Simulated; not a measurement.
# Re2N2I2, PBE: a self-consistent calculation at fixed positions

Program: an electronic-structure code (development build), plane waves with its own PAW datasets. The cell is a known structure type with other elements put in, at an estimated volume. It was generated, and needn't be a real material.

## Input

Lengths are in Å, energies in eV and positions fractional. Keys for the starting density, mixing and convergence are left out.

```yaml
crystal:
  lattice:
    - [3.832276, 0.0, 0.0]
    - [0.0, 3.832276, 0.0]
    - [0.0, 0.0, 8.439514]
  atoms:
    - { symbol: Re, position: [0.0, 0.5, 0.135] }
    - { symbol: Re, position: [0.5, 0.0, 0.865] }
    - { symbol: "N", position: [0.0, 0.0, 0.0] }
    - { symbol: "N", position: [0.5, 0.5, 0.0] }
    - { symbol: I, position: [0.0, 0.5, 0.66] }
    - { symbol: I, position: [0.5, 0.0, 0.34] }
kpoints:
  mp_grid: { grid: [5, 5, 2], shift: [0.0, 0.0, 0.0] }
magnetization:
  spin_polarized: false
scf:
  occupations: { method: gaussian, width: 0.051 }
  lower_state_search: "off"
hamiltonian:
  pseudopotentials: { kind: paw }
  xc: pbe
basis:
  ecutwfc: 420
```

## Result

- Free energy: -37524.1815 eV per cell, -6254.0302 eV per atom (its zero depends on the PAW datasets)
- Energy extrapolated to zero smearing: -37524.1744 eV per cell
- Valence electrons: 74
- k-points at the start of the run: 12
- Spin: not polarised

Electrons near each atom are the smooth valence density's integral over a sphere (radii in Å: Re 1.40, N 1.02, I 1.40). The spheres may overlap, only waves up to 11 Å⁻¹ are summed, and the values aren't ionic charges.

| Atom | Electrons |
|---|---|
| Re 1 | 13.27 |
| Re 2 | 13.27 |
| N 3 | 4.71 |
| N 4 | 4.71 |
| I 5 | 15.01 |
| I 6 | 15.01 |

Long-wave Fourier components of the smooth valence density, as its integral over the cell times exp(-iG·r), in electrons:

| h k l | d, Å | Re | Im |
|---|---|---|---|
| 0 0 1 | 8.440 | 10.8 | 0.00 |
| 0 0 2 | 4.220 | -5.20 | 0.00 |
| 0 1 1 | 3.489 | 0.00 | -5.12 |
| 0 1 -1 | 3.489 | 0.00 | 5.12 |
| 1 0 1 | 3.489 | 0.00 | 5.12 |
| 1 0 -1 | 3.489 | 0.00 | -5.12 |
| 0 1 2 | 2.837 | 0.00 | 32.4 |
| 0 1 -2 | 2.837 | 0.00 | -32.4 |
| 1 0 2 | 2.837 | 0.00 | -32.4 |
| 1 0 -2 | 2.837 | 0.00 | 32.4 |
| 0 0 3 | 2.813 | 12.9 | 0.00 |
| 1 1 0 | 2.710 | -27.0 | 0.00 |
| 1 -1 0 | 2.710 | -27.0 | 0.00 |
| 1 1 1 | 2.580 | 6.09 | 0.00 |

This state isn't known to be the ground state.
